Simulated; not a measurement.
# K4Sc2F12Na2, PBE: a self-consistent calculation at fixed positions

Program: an electronic-structure code (development build), plane waves with its own PAW datasets. The cell is a slab in vacuum. It was generated, and needn't be a real material.

## Input

Lengths are in Å, energies in eV and positions fractional. Keys for the starting density, mixing and convergence are left out.

```yaml
crystal:
  lattice:
    - [6.070337, 0.0, 0.0]
    - [-2.993266, -5.247084, 0.0]
    - [0.0, 0.0, 27.30613183]
  atoms:
    - { symbol: K, position: [0.346272, 0.611967, 0.38766653] }
    - { symbol: K, position: [0.713135, 0.329806, 0.58152637] }
    - { symbol: K, position: [0.090155, 0.988843, 0.47244521] }
    - { symbol: K, position: [0.38648, 0.621827, 0.65958118] }
    - { symbol: Sc, position: [0.018862, 0.932023, 0.33525881] }
    - { symbol: Sc, position: [0.353486, 0.612811, 0.5288718] }
    - { symbol: F, position: [0.373409, 0.108204, 0.38446784] }
    - { symbol: F, position: [0.706905, 0.773431, 0.57399178] }
    - { symbol: F, position: [0.895571, 0.148475, 0.38230857] }
    - { symbol: F, position: [0.224343, 0.802464, 0.56537756] }
    - { symbol: F, position: [0.036448, 0.46729, 0.48576126] }
    - { symbol: F, position: [0.381288, 0.148601, 0.65716639] }
    - { symbol: F, position: [0.506599, 0.498229, 0.48373921] }
    - { symbol: F, position: [0.85655, 0.135289, 0.65882804] }
    - { symbol: F, position: [0.510473, 0.946391, 0.48628333] }
    - { symbol: F, position: [0.890594, 0.629373, 0.6647412] }
    - { symbol: F, position: [0.909435, 0.611541, 0.38573438] }
    - { symbol: F, position: [0.213528, 0.295081, 0.57255095] }
    - { symbol: Na, position: [0.731763, 0.303723, 0.43876355] }
    - { symbol: Na, position: [0.006434, 0.968881, 0.62440032] }
kpoints:
  mp_grid: { grid: [4, 4, 1], shift: [0.5, 0.5, 0.0] }
magnetization:
  spin_polarized: false
scf:
  occupations: { method: fermi_dirac }
hamiltonian:
  pseudopotentials: { kind: paw }
  xc: pbe
basis:
  ecutwfc: 420
efield:
  axis: 3
  dipole_correction: true
```

## Result

- Free energy: -23114.8370 eV per cell, -1155.7418 eV per atom (its zero depends on the PAW datasets)
- Energy extrapolated to zero smearing: -23114.5663 eV per cell
- Valence electrons: 160
- k-points at the start of the run: 8
- Spin: not polarised

Electrons near each atom are the smooth valence density's integral over a sphere (radii in Å: K 1.40, Sc 1.40, F 0.96, Na 1.40). The spheres may overlap, only waves up to 11 Å⁻¹ are summed, and the values aren't ionic charges.

| Atom | Electrons |
|---|---|
| K 1 | 7.81 |
| K 2 | 7.82 |
| K 3 | 7.80 |
| K 4 | 7.79 |
| Sc 5 | 9.25 |
| Sc 6 | 10.26 |
| F 7 | 6.64 |
| F 8 | 6.69 |
| F 9 | 6.65 |
| F 10 | 6.71 |
| F 11 | 6.73 |
| F 12 | 6.52 |
| F 13 | 6.75 |
| F 14 | 6.55 |
| F 15 | 6.71 |
| F 16 | 6.52 |
| F 17 | 6.66 |
| F 18 | 6.70 |
| Na 19 | 8.53 |
| Na 20 | 8.92 |

Long-wave Fourier components of the smooth valence density, as its integral over the cell times exp(-iG·r), in electrons:

| h k l | d, Å | Re | Im |
|---|---|---|---|
| 0 0 1 | 27.306 | -126 | 11.1 |
| 0 0 2 | 13.653 | 48.8 | -11.6 |
| 0 0 3 | 9.102 | 16.3 | 1.33 |
| 0 0 4 | 6.827 | -33.6 | 8.35 |
| 0 0 5 | 5.461 | 10.5 | -6.35 |
| 1 0 0 | 5.273 | 9.75 | -7.24 |
| 0 1 0 | 5.247 | 1.87 | 3.44 |
| 1 -1 0 | 5.236 | 4.51 | -1.25 |
| 1 0 1 | 5.177 | -3.40 | 1.72 |
| 1 0 -1 | 5.177 | -3.00 | 12.4 |
| 0 1 1 | 5.153 | 1.11 | -5.92 |
| 0 1 -1 | 5.153 | 4.13 | 1.29 |
| 1 -1 1 | 5.143 | -4.54 | 1.75 |
| 1 -1 -1 | 5.143 | 4.34 | -5.14 |

This state isn't known to be the ground state.
